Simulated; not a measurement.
# Br2F8Rb2, r2SCAN: a self-consistent calculation at fixed positions

Program: an electronic-structure code (development build), plane waves with its own PAW datasets. The cell is strained, with displaced atoms. It was generated, and needn't be a real material.

## Input

Lengths are in Å, energies in eV and positions fractional. Keys for the starting density, mixing and convergence are left out.

```yaml
crystal:
  lattice:
    - [-0.028502, 6.348761, 0.012708]
    - [6.24208, -0.028502, -0.027958]
    - [3.132077, 3.148635, -5.637165]
  atoms:
    - { symbol: Br, position: [0.512424, 0.004168, 0.997646] }
    - { symbol: Br, position: [0.988474, 0.497163, 0.007442] }
    - { symbol: F, position: [0.767032, 0.26864, 0.764933] }
    - { symbol: F, position: [0.265286, 0.466354, 0.76951] }
    - { symbol: F, position: [0.472844, 0.971848, 0.767972] }
    - { symbol: F, position: [0.972543, 0.765291, 0.76289] }
    - { symbol: F, position: [0.730651, 0.532873, 0.235271] }
    - { symbol: F, position: [0.224473, 0.736447, 0.233492] }
    - { symbol: F, position: [0.035394, 0.24007, 0.224558] }
    - { symbol: F, position: [0.530594, 0.034232, 0.228702] }
    - { symbol: Rb, position: [0.001652, 0.993853, 0.004127] }
    - { symbol: Rb, position: [0.500663, 0.503506, 0.990587] }
kpoints:
  mp_grid: { grid: [3, 4, 3], shift: [0.0, 0.5, 0.5] }
magnetization:
  spin_polarized: false
scf:
  occupations: { method: gaussian, width: 0.0255 }
  lower_state_search: "off"
hamiltonian:
  pseudopotentials: { kind: paw }
  xc: r2scan
basis:
  ecutwfc: 500
```

## Result

- Free energy: -18614.9068 eV per cell, -1551.2422 eV per atom (its zero depends on the PAW datasets)
- Energy extrapolated to zero smearing: -18614.9068 eV per cell
- Valence electrons: 88
- k-points at the start of the run: 18
- Spin: not polarised

Electrons near each atom are the smooth valence density's integral over a sphere (radii in Å: Br 1.40, F 0.96, Rb 1.40). The spheres may overlap, only waves up to 11 Å⁻¹ are summed, and the values aren't ionic charges.

| Atom | Electrons |
|---|---|
| Br 1 | 7.12 |
| Br 2 | 7.03 |
| F 3 | 6.73 |
| F 4 | 6.70 |
| F 5 | 6.73 |
| F 6 | 6.72 |
| F 7 | 6.72 |
| F 8 | 6.70 |
| F 9 | 6.74 |
| F 10 | 6.75 |
| Rb 11 | 7.55 |
| Rb 12 | 7.54 |

Long-wave Fourier components of the smooth valence density, as its integral over the cell times exp(-iG·r), in electrons:

| h k l | d, Å | Re | Im |
|---|---|---|---|
| 0 0 1 | 5.629 | 29.7 | 0.17 |
| 1 0 0 | 5.539 | 0.29 | 0.45 |
| 1 0 1 | 5.521 | -0.18 | -0.65 |
| 0 1 1 | 5.480 | 0.41 | -0.52 |
| 0 1 0 | 5.438 | -0.28 | -0.01 |
| 1 -1 0 | 4.471 | -14.2 | -0.83 |
| 1 1 1 | 4.431 | -14.3 | 0.36 |
| 1 -1 -1 | 3.517 | 2.15 | 0.29 |
| 1 1 2 | 3.488 | 1.68 | 0.19 |
| 1 -1 1 | 3.486 | 1.22 | 0.41 |
| 1 1 0 | 3.476 | 1.50 | 0.62 |
| 1 0 -1 | 3.236 | 0.12 | 0.78 |
| 0 1 2 | 3.229 | -0.17 | -0.90 |
| 1 0 2 | 3.225 | -0.05 | -1.36 |

This state isn't known to be the ground state.
